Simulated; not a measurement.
# SeMn, PBE: a self-consistent calculation at fixed positions

Program: an electronic-structure code (development build), plane waves with its own PAW datasets. The cell is a known structure type with other elements put in, at an estimated volume. It was generated, and needn't be a real material.

## Input

Lengths are in Å, energies in eV and positions fractional. Keys for the starting density, mixing and convergence are left out.

```yaml
crystal:
  lattice:
    - [0.0, 2.751531, 2.751531]
    - [2.751531, 0.0, 2.751531]
    - [2.751531, 2.751531, 0.0]
  atoms:
    - { symbol: Se, position: [0.5, 0.5, 0.5] }
    - { symbol: Mn, position: [0.0, 0.0, 0.0] }
kpoints:
  mp_grid: { grid: [6, 6, 6], shift: [0.0, 0.0, 0.0] }
magnetization:
  spin_polarized: false
scf:
  occupations: { method: gaussian, width: 0.2675 }
  lower_state_search: "off"
hamiltonian:
  pseudopotentials: { kind: paw }
  xc: pbe
basis:
  ecutwfc: 420
```

## Result

- Free energy: -9366.3089 eV per cell, -4683.1545 eV per atom (its zero depends on the PAW datasets)
- Energy extrapolated to zero smearing: -9366.1469 eV per cell
- Valence electrons: 31
- k-points at the start of the run: 16
- Spin: not polarised

Electrons near each atom are the smooth valence density's integral over a sphere (radii in Å: Se 1.40, Mn 1.40). The spheres may overlap, only waves up to 11 Å⁻¹ are summed, and the values aren't ionic charges.

| Atom | Electrons |
|---|---|
| Se 1 | 14.94 |
| Mn 2 | 13.96 |

Long-wave Fourier components of the smooth valence density, as its integral over the cell times exp(-iG·r), in electrons:

| h k l | d, Å | Re | Im |
|---|---|---|---|
| 0 0 1 | 3.177 | -0.53 | 0.00 |
| 0 1 0 | 3.177 | -0.53 | 0.00 |
| 1 0 0 | 3.177 | -0.53 | 0.00 |
| 1 1 1 | 3.177 | -0.53 | 0.00 |
| 0 1 1 | 2.752 | 20.0 | 0.00 |
| 1 0 1 | 2.752 | 20.0 | 0.00 |
| 1 1 0 | 2.752 | 20.0 | 0.00 |
| 0 1 -1 | 1.946 | 14.9 | 0.00 |
| 1 0 -1 | 1.946 | 14.9 | 0.00 |
| 1 1 2 | 1.946 | 14.9 | 0.00 |
| 1 -1 0 | 1.946 | 14.9 | 0.00 |
| 1 2 1 | 1.946 | 14.9 | 0.00 |
| 2 1 1 | 1.946 | 14.9 | 0.00 |
| 0 1 2 | 1.659 | -0.24 | 0.00 |

This state isn't known to be the ground state.
